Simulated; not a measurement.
# Br2Mo6S5Hg, a composed functional: a self-consistent calculation at fixed positions

Program: an electronic-structure code (development build), plane waves with its own PAW datasets. The cell is a crystal's, with a point defect. It was generated, and needn't be a real material.

## Input

Lengths are in Å, energies in eV and positions fractional. Keys for the starting density, mixing and convergence are left out.

```yaml
crystal:
  lattice:
    - [6.479469, 0.158884, 0.167451]
    - [-0.342074, 6.190728, 0.066488]
    - [-0.347378, -0.452364, 6.260841]
  atoms:
    - { symbol: Br, position: [0.187859, 0.181222, 0.193789] }
    - { symbol: Br, position: [0.808886, 0.820365, 0.796037] }
    - { symbol: Mo, position: [0.214633, 0.415552, 0.548925] }
    - { symbol: Mo, position: [0.541278, 0.213999, 0.400401] }
    - { symbol: Mo, position: [0.415132, 0.566141, 0.220057] }
    - { symbol: Mo, position: [0.782847, 0.596955, 0.438901] }
    - { symbol: Mo, position: [0.45767, 0.774309, 0.573622] }
    - { symbol: Mo, position: [0.591246, 0.451436, 0.777344] }
    - { symbol: S, position: [0.341563, 0.127305, 0.709633] }
    - { symbol: S, position: [0.728722, 0.38703, 0.144786] }
    - { symbol: S, position: [0.125519, 0.73993, 0.373073] }
    - { symbol: S, position: [0.653472, 0.861361, 0.276375] }
    - { symbol: Hg, position: [0.281185, 0.635113, 0.877515] }
    - { symbol: S, position: [0.850872, 0.284224, 0.632269] }
kpoints:
  mp_grid: { grid: [3, 3, 3], shift: [0.5, 0.5, 0.0] }
magnetization:
  spin_polarized: false
scf:
  occupations: { method: fermi_dirac }
  lower_state_search: "off"
hamiltonian:
  pseudopotentials: { kind: paw }
  xc: { exchange: { pbe: 0.86, rpbe: 0.14 }, correlation: pbe }
basis:
  ecutwfc: 420
```

## Result

- Free energy: -53639.7277 eV per cell, -3831.4091 eV per atom (its zero depends on the PAW datasets)
- Energy extrapolated to zero smearing: -53639.6606 eV per cell
- Valence electrons: 148
- k-points at the start of the run: 14
- Spin: not polarised

Electrons near each atom are the smooth valence density's integral over a sphere (radii in Å: Br 1.40, Mo 1.40, S 1.32, Hg 1.40). The spheres may overlap, only waves up to 11 Å⁻¹ are summed, and the values aren't ionic charges.

| Atom | Electrons |
|---|---|
| Br 1 | 6.17 |
| Br 2 | 6.20 |
| Mo 3 | 13.23 |
| Mo 4 | 13.09 |
| Mo 5 | 13.38 |
| Mo 6 | 13.51 |
| Mo 7 | 13.34 |
| Mo 8 | 13.26 |
| S 9 | 5.66 |
| S 10 | 5.80 |
| S 11 | 5.63 |
| S 12 | 5.89 |
| Hg 13 | 19.24 |
| S 14 | 5.74 |

Long-wave Fourier components of the smooth valence density, as its integral over the cell times exp(-iG·r), in electrons:

| h k l | d, Å | Re | Im |
|---|---|---|---|
| 1 0 0 | 6.477 | -38.0 | -11.7 |
| 0 0 1 | 6.273 | -28.4 | 6.01 |
| 0 1 0 | 6.187 | -43.5 | 12.5 |
| 1 0 -1 | 4.582 | -1.14 | -7.93 |
| 1 -1 0 | 4.548 | 3.64 | 9.41 |
| 0 1 -1 | 4.541 | 7.23 | 11.1 |
| 1 0 1 | 4.433 | 12.7 | -8.67 |
| 1 1 0 | 4.403 | 15.2 | 3.69 |
| 0 1 1 | 4.280 | -4.50 | -0.22 |
| 1 1 -1 | 3.719 | 20.2 | -3.79 |
| 1 -1 1 | 3.718 | -5.56 | 1.91 |
| 1 -1 -1 | 3.647 | 7.91 | 10.3 |
| 1 1 1 | 3.499 | 21.6 | 10.8 |
| 2 0 0 | 3.239 | -16.1 | 3.59 |

This state isn't known to be the ground state.
